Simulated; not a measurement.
# O8SrH2Li2, LDA: a self-consistent calculation at fixed positions

Program: an electronic-structure code (development build), plane waves with its own PAW datasets. The cell is a known structure type with other elements put in, then strained and with its atoms displaced. It was generated, and needn't be a real material.

## Input

Lengths are in Å, energies in eV and positions fractional. Keys for the starting density, mixing and convergence are left out.

```yaml
crystal:
  lattice:
    - [4.880827, -0.090131, -0.115437]
    - [2.311532, 5.288784, -0.037086]
    - [-0.317029, 2.353453, 5.315952]
  atoms:
    - { symbol: O, position: [0.022057, 0.237155, 0.909275] }
    - { symbol: O, position: [0.960076, 0.761587, 0.074383] }
    - { symbol: Sr, position: [0.50066, 0.008433, 0.004303] }
    - { symbol: H, position: [0.727528, 0.534185, 0.674001] }
    - { symbol: H, position: [0.263911, 0.473689, 0.337974] }
    - { symbol: O, position: [0.554341, 0.270451, 0.66826] }
    - { symbol: O, position: [0.443798, 0.734211, 0.33171] }
    - { symbol: O, position: [0.962491, 0.715063, 0.541721] }
    - { symbol: O, position: [0.036793, 0.283453, 0.459892] }
    - { symbol: O, position: [0.489665, 0.761426, 0.804875] }
    - { symbol: O, position: [0.514941, 0.254769, 0.182456] }
    - { symbol: Li, position: [0.986685, 0.072633, 0.26169] }
    - { symbol: Li, position: [0.040812, 0.919278, 0.737505] }
kpoints:
  mp_grid: { grid: [4, 4, 4], shift: [0.0, 0.0, 0.0] }
magnetization:
  spin_polarized: false
scf:
  occupations: { method: fermi_dirac }
  lower_state_search: "off"
hamiltonian:
  pseudopotentials: { kind: paw }
  xc: lda
basis:
  ecutwfc: 420
```

## Result

- Free energy: -8292.8802 eV per cell, -637.9139 eV per atom (its zero depends on the PAW datasets)
- Energy extrapolated to zero smearing: -8292.5477 eV per cell
- Valence electrons: 66
- k-points at the start of the run: 36
- Spin: not polarised

Electrons near each atom are the smooth valence density's integral over a sphere (radii in Å: O 0.95, Sr 1.40, H 0.66, Li 1.40). The spheres may overlap, only waves up to 11 Å⁻¹ are summed, and the values aren't ionic charges.

| Atom | Electrons |
|---|---|
| O 1 | 5.34 |
| O 2 | 5.35 |
| Sr 3 | 8.97 |
| H 4 | 0.31 |
| H 5 | 0.30 |
| O 6 | 5.25 |
| O 7 | 5.27 |
| O 8 | 5.19 |
| O 9 | 5.19 |
| O 10 | 5.30 |
| O 11 | 5.32 |
| Li 12 | 3.32 |
| Li 13 | 3.40 |

Long-wave Fourier components of the smooth valence density, as its integral over the cell times exp(-iG·r), in electrons:

| h k l | d, Å | Re | Im |
|---|---|---|---|
| 0 0 1 | 5.299 | 4.10 | 0.52 |
| 0 1 0 | 4.869 | 7.41 | -0.23 |
| 0 1 1 | 4.651 | 10.3 | -0.35 |
| 1 0 0 | 4.369 | -2.24 | 0.34 |
| 1 1 0 | 4.336 | -3.00 | -0.07 |
| 1 0 -1 | 3.875 | -4.19 | 0.26 |
| 1 1 1 | 3.566 | -1.11 | 0.80 |
| 1 1 -1 | 3.179 | -7.41 | 0.90 |
| 0 1 -1 | 3.024 | 7.99 | -0.51 |
| 1 0 1 | 3.023 | -6.56 | 0.99 |
| 1 -1 -1 | 2.904 | -2.52 | -0.30 |
| 0 1 2 | 2.869 | -0.66 | 0.08 |
| 1 2 1 | 2.750 | -4.06 | -0.33 |
| 1 -1 0 | 2.712 | -1.46 | -0.48 |

This state isn't known to be the ground state.
